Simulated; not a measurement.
# Pd4As4S4, PBE: a self-consistent calculation at fixed positions

Program: an electronic-structure code (development build), plane waves with its own PAW datasets. The cell is a slab in vacuum. It was generated, and needn't be a real material.

## Input

Lengths are in Å, energies in eV and positions fractional. Keys for the starting density, mixing and convergence are left out.

```yaml
crystal:
  lattice:
    - [5.837989, 0.0, 0.0]
    - [0.037604, 5.997298, 0.0]
    - [0.0, 0.0, 14.276705]
  atoms:
    - { symbol: Pd, position: [0.002866, 0.023661, 0.115866] }
    - { symbol: Pd, position: [0.459511, 0.504423, 0.094297] }
    - { symbol: Pd, position: [0.974612, 0.465354, 0.326229] }
    - { symbol: Pd, position: [0.515132, 0.985477, 0.329717] }
    - { symbol: As, position: [0.619813, 0.60476, 0.374603] }
    - { symbol: As, position: [0.113273, 0.916503, 0.274688] }
    - { symbol: As, position: [0.361531, 0.103267, 0.050792] }
    - { symbol: As, position: [0.891697, 0.347675, 0.166305] }
    - { symbol: S, position: [0.470715, 0.376449, 0.266493] }
    - { symbol: S, position: [0.89086, 0.154355, 0.365937] }
    - { symbol: S, position: [0.611662, 0.949816, 0.123788] }
    - { symbol: S, position: [0.13385, 0.590121, 0.048223] }
kpoints:
  mp_grid: { grid: [3, 3, 1], shift: [0.5, 0.0, 0.0] }
magnetization:
  spin_polarized: false
scf:
  occupations: { method: fermi_dirac }
  lower_state_search: "off"
hamiltonian:
  pseudopotentials: { kind: paw }
  xc: pbe
basis:
  ecutwfc: 420
```

## Result

- Free energy: -50922.1249 eV per cell, -4243.5104 eV per atom (its zero depends on the PAW datasets)
- Energy extrapolated to zero smearing: -50922.0360 eV per cell
- Valence electrons: 156
- k-points at the start of the run: 5
- Spin: not polarised

Electrons near each atom are the smooth valence density's integral over a sphere (radii in Å: Pd 1.40, As 1.40, S 1.32). The spheres may overlap, only waves up to 11 Å⁻¹ are summed, and the values aren't ionic charges.

| Atom | Electrons |
|---|---|
| Pd 1 | 17.71 |
| Pd 2 | 17.45 |
| Pd 3 | 17.71 |
| Pd 4 | 17.29 |
| As 5 | 14.16 |
| As 6 | 14.02 |
| As 7 | 14.37 |
| As 8 | 14.20 |
| S 9 | 5.32 |
| S 10 | 5.74 |
| S 11 | 5.60 |
| S 12 | 5.43 |

Long-wave Fourier components of the smooth valence density, as the integral over the cell of the density times exp(-iG·r), in electrons:

| h k l | d, Å | Re | Im |
|---|---|---|---|
| 0 0 1 | 14.277 | 25.1 | -111 |
| 0 0 2 | 7.138 | -20.5 | -8.34 |
| 0 1 0 | 5.997 | 3.81 | -11.2 |
| 1 0 0 | 5.838 | 1.00 | -0.04 |
| 0 1 1 | 5.529 | 0.62 | -16.5 |
| 0 1 -1 | 5.529 | 14.5 | -10.6 |
| 1 0 1 | 5.404 | 5.65 | -26.2 |
| 1 0 -1 | 5.404 | -5.03 | -11.1 |
| 0 0 3 | 4.759 | 31.7 | -36.4 |
| 0 1 2 | 4.592 | -18.8 | -7.41 |
| 0 1 -2 | 4.592 | 13.9 | 5.77 |
| 1 0 2 | 4.519 | -31.2 | -17.0 |
| 1 0 -2 | 4.519 | -4.86 | -1.72 |
| 1 1 0 | 4.196 | 4.84 | -25.4 |

This state isn't known to be the ground state.
